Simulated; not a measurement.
# Ru8Br8, PBE: a self-consistent calculation at fixed positions

Program: an electronic-structure code (development build), plane waves with its own PAW datasets. The cell is a slab in vacuum. It was generated, and needn't be a real material.

## Input

Lengths are in Å, energies in eV and positions fractional. Keys for the starting density, mixing and convergence are left out.

```yaml
crystal:
  lattice:
    - [5.364578, 0.0, 0.0]
    - [0.006512, -3.793495, 0.0]
    - [0.0, 0.0, 31.41005504]
  atoms:
    - { symbol: Ru, position: [0.75473, 0.243367, 0.2871984] }
    - { symbol: Ru, position: [0.252067, 0.75033, 0.34813245] }
    - { symbol: Ru, position: [0.743397, 0.242063, 0.40753877] }
    - { symbol: Ru, position: [0.252186, 0.734373, 0.46830414] }
    - { symbol: Ru, position: [0.758063, 0.232315, 0.5290449] }
    - { symbol: Ru, position: [0.248608, 0.738315, 0.59031852] }
    - { symbol: Ru, position: [0.743101, 0.225711, 0.6533214] }
    - { symbol: Ru, position: [0.252423, 0.74003, 0.7128016] }
    - { symbol: Br, position: [0.255544, 0.245567, 0.28775442] }
    - { symbol: Br, position: [0.751551, 0.745534, 0.34665174] }
    - { symbol: Br, position: [0.238285, 0.23982, 0.40719695] }
    - { symbol: Br, position: [0.745483, 0.739773, 0.46928855] }
    - { symbol: Br, position: [0.240374, 0.232883, 0.52909042] }
    - { symbol: Br, position: [0.751227, 0.727581, 0.59125815] }
    - { symbol: Br, position: [0.250302, 0.221983, 0.65285793] }
    - { symbol: Br, position: [0.750735, 0.716891, 0.71264338] }
kpoints:
  mp_grid: { grid: [4, 5, 1], shift: [0.5, 0.5, 0.0] }
magnetization:
  spin_polarized: false
scf:
  occupations: { method: fermi_dirac }
hamiltonian:
  pseudopotentials: { kind: paw }
  xc: pbe
basis:
  ecutwfc: 420
efield:
  axis: 3
  dipole_correction: true
```

## Result

- Free energy: -69274.7921 eV per cell, -4329.6745 eV per atom (its zero depends on the PAW datasets)
- Energy extrapolated to zero smearing: -69274.1580 eV per cell
- Valence electrons: 184
- k-points at the start of the run: 10
- Spin: not polarised

Electrons near each atom are the smooth valence density's integral over a sphere (radii in Å: Ru 1.40, Br 1.40). The spheres may overlap, only waves up to 11 Å⁻¹ are summed, and the values aren't ionic charges.

| Atom | Electrons |
|---|---|
| Ru 1 | 14.78 |
| Ru 2 | 14.91 |
| Ru 3 | 14.91 |
| Ru 4 | 14.91 |
| Ru 5 | 14.92 |
| Ru 6 | 14.89 |
| Ru 7 | 14.89 |
| Ru 8 | 14.78 |
| Br 9 | 6.09 |
| Br 10 | 6.19 |
| Br 11 | 6.22 |
| Br 12 | 6.20 |
| Br 13 | 6.20 |
| Br 14 | 6.18 |
| Br 15 | 6.18 |
| Br 16 | 6.10 |

Long-wave Fourier components of the smooth valence density, as its integral over the cell times exp(-iG·r), in electrons:

| h k l | d, Å | Re | Im |
|---|---|---|---|
| 0 0 1 | 31.410 | -120 | -0.49 |
| 0 0 2 | 15.705 | 4.59 | 0.95 |
| 0 0 3 | 10.470 | 40.3 | -1.06 |
| 0 0 4 | 7.853 | -4.89 | 0.52 |
| 0 0 5 | 6.282 | -24.7 | 0.44 |
| 1 0 0 | 5.365 | -0.03 | -0.03 |
| 1 0 1 | 5.288 | 7.99 | -0.17 |
| 1 0 -1 | 5.288 | -8.47 | 0.52 |
| 0 0 6 | 5.235 | 6.25 | -1.16 |
| 1 0 2 | 5.077 | 0.13 | -0.54 |
| 1 0 -2 | 5.077 | 1.51 | -0.20 |
| 1 0 3 | 4.774 | -10.6 | 1.36 |
| 1 0 -3 | 4.774 | 8.18 | -1.01 |
| 0 0 7 | 4.487 | 16.7 | 1.09 |

This state isn't known to be the ground state.
